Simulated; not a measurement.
# O6W2, r2SCAN with spin-orbit coupling: a self-consistent calculation at fixed positions

Program: an electronic-structure code (development build), plane waves with its own PAW datasets. The cell is strained, with displaced atoms. It was generated, and needn't be a real material.

## Input

Lengths are in Å, energies in eV and positions fractional. Keys for the starting density, mixing and convergence are left out.

```yaml
crystal:
  lattice:
    - [5.53172548, -0.05153215, 0.03179757]
    - [-0.05153215, 5.70990525, 0.10264149]
    - [0.02142531, 0.0691602, 3.77910486]
  atoms:
    - { symbol: O, position: [0.25199956, 0.25342596, 0.47955225] }
    - { symbol: O, position: [0.74099542, 0.74088013, 0.53165712] }
    - { symbol: W, position: [0.2538198, 0.2516584, 0.91449036] }
    - { symbol: W, position: [0.74197416, 0.74430689, 0.07998265] }
    - { symbol: O, position: [0.99693996, 4.688e-05, 0.99943121] }
    - { symbol: O, position: [0.48628855, 0.99705234, 0.00374365] }
    - { symbol: O, position: [0.49080453, 0.50065615, 0.99953538] }
    - { symbol: O, position: [0.00254289, 0.50157626, 0.99503984] }
kpoints:
  mp_grid: { grid: [3, 3, 5], shift: [0.0, 0.0, 0.5] }
magnetization:
  noncollinear: true
  spin_orbit: true
scf:
  occupations: { method: gaussian, width: 0.1479 }
hamiltonian:
  pseudopotentials: { kind: paw_fr }
  xc: r2scan
basis:
  ecutwfc: 500
```

## Result

- Free energy: -24158.1977 eV per cell, -3019.7747 eV per atom (its zero depends on the PAW datasets)
- Energy extrapolated to zero smearing: -24158.1972 eV per cell
- Valence electrons: 64
- k-points at the start of the run: 23
- Spin: spinor wavefunctions, with every site's spin moment under 0.01 μB

Electrons near each atom are the smooth valence density's integral over a sphere (radii in Å: O 0.95, W 1.40). The spheres may overlap, only waves up to 11 Å⁻¹ are summed, and the values aren't ionic charges.

| Atom | Electrons |
|---|---|
| O 1 | 5.98 |
| O 2 | 5.90 |
| W 3 | 13.44 |
| W 4 | 13.08 |
| O 5 | 5.69 |
| O 6 | 5.69 |
| O 7 | 5.75 |
| O 8 | 5.67 |

Long-wave Fourier components of the smooth valence density, as the integral over the cell of the density times exp(-iG·r), in electrons:

| h k l | d, Å | Re | Im |
|---|---|---|---|
| 0 1 0 | 5.706 | -0.93 | 0.17 |
| 1 0 0 | 5.531 | -1.12 | -0.81 |
| 1 -1 0 | 4.009 | 28.2 | 0.14 |
| 1 1 0 | 3.935 | -27.8 | -0.89 |
| 0 0 1 | 3.777 | 25.3 | 0.69 |
| 0 1 1 | 3.204 | 6.09 | 0.11 |
| 1 0 1 | 3.137 | 5.76 | -0.18 |
| 1 0 -1 | 3.102 | -5.98 | -0.77 |
| 0 1 -1 | 3.098 | -5.78 | 0.50 |
| 0 2 0 | 2.853 | -4.53 | -0.62 |
| 1 -1 -1 | 2.773 | 2.68 | -0.46 |
| 1 1 1 | 2.772 | -3.00 | -0.50 |
| 2 0 0 | 2.765 | -4.40 | 0.56 |
| 1 -1 1 | 2.726 | 2.75 | 0.53 |

This state isn't known to be the ground state.
